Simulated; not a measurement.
# PbO6Zn, PBE: a self-consistent calculation at fixed positions

Program: an electronic-structure code (development build), plane waves with its own PAW datasets. The cell is a known structure type with other elements put in, at an estimated volume. It was generated, and needn't be a real material.

## Input

Lengths are in Å, energies in eV and positions fractional. Keys for the starting density, mixing and convergence are left out.

```yaml
crystal:
  lattice:
    - [2.436357, 4.219891, 0.0]
    - [-2.436357, 4.219891, 0.0]
    - [0.0, -2.813258, 4.41132]
  atoms:
    - { symbol: Pb, position: [0.5, 0.5, 0.5] }
    - { symbol: O, position: [0.239, 0.619, 0.76] }
    - { symbol: O, position: [0.902, 0.239, 0.76] }
    - { symbol: O, position: [0.619, 0.902, 0.76] }
    - { symbol: O, position: [0.761, 0.381, 0.24] }
    - { symbol: O, position: [0.098, 0.761, 0.24] }
    - { symbol: O, position: [0.381, 0.098, 0.24] }
    - { symbol: Zn, position: [0.0, 0.0, 0.0] }
kpoints:
  mp_grid: { grid: [5, 5, 4], shift: [0.5, 0.5, 0.0] }
magnetization:
  spin_polarized: false
scf:
  occupations: { method: fermi_dirac, width: 0.052 }
  lower_state_search: "off"
hamiltonian:
  pseudopotentials: { kind: paw }
  xc: pbe
basis:
  ecutwfc: 420
```

## Result

- Free energy: -18609.4154 eV per cell, -2326.1769 eV per atom (its zero depends on the PAW datasets)
- Energy extrapolated to zero smearing: -18609.3472 eV per cell
- Valence electrons: 62
- k-points at the start of the run: 51
- Spin: not polarised

Electrons near each atom are the smooth valence density's integral over a sphere (radii in Å: Pb 1.40, O 0.95, Zn 1.40). The spheres may overlap, only waves up to 11 Å⁻¹ are summed, and the values aren't ionic charges.

| Atom | Electrons |
|---|---|
| Pb 1 | 12.99 |
| O 2 | 5.54 |
| O 3 | 5.54 |
| O 4 | 5.54 |
| O 5 | 5.54 |
| O 6 | 5.54 |
| O 7 | 5.54 |
| Zn 8 | 13.37 |

Long-wave Fourier components of the smooth valence density, as its integral over the cell times exp(-iG·r), in electrons:

| h k l | d, Å | Re | Im |
|---|---|---|---|
| 0 0 1 | 4.411 | 1.80 | 0.00 |
| 1 1 -1 | 4.020 | 1.60 | 0.00 |
| 0 1 0 | 4.020 | 1.60 | 0.00 |
| 1 0 0 | 4.020 | 1.60 | 0.00 |
| 1 1 0 | 3.558 | 19.9 | 0.00 |
| 0 1 -1 | 3.558 | 19.9 | 0.00 |
| 1 0 -1 | 3.558 | 19.9 | 0.00 |
| 0 1 1 | 2.604 | 11.9 | 0.00 |
| 1 0 1 | 2.604 | 11.9 | 0.00 |
| 1 1 -2 | 2.604 | 11.9 | 0.00 |
| 1 2 -1 | 2.436 | 2.39 | 0.00 |
| 1 -1 0 | 2.436 | 2.39 | 0.00 |
| 2 1 -1 | 2.436 | 2.39 | 0.00 |
| 0 1 -2 | 2.242 | 0.82 | 0.00 |

This state isn't known to be the ground state.
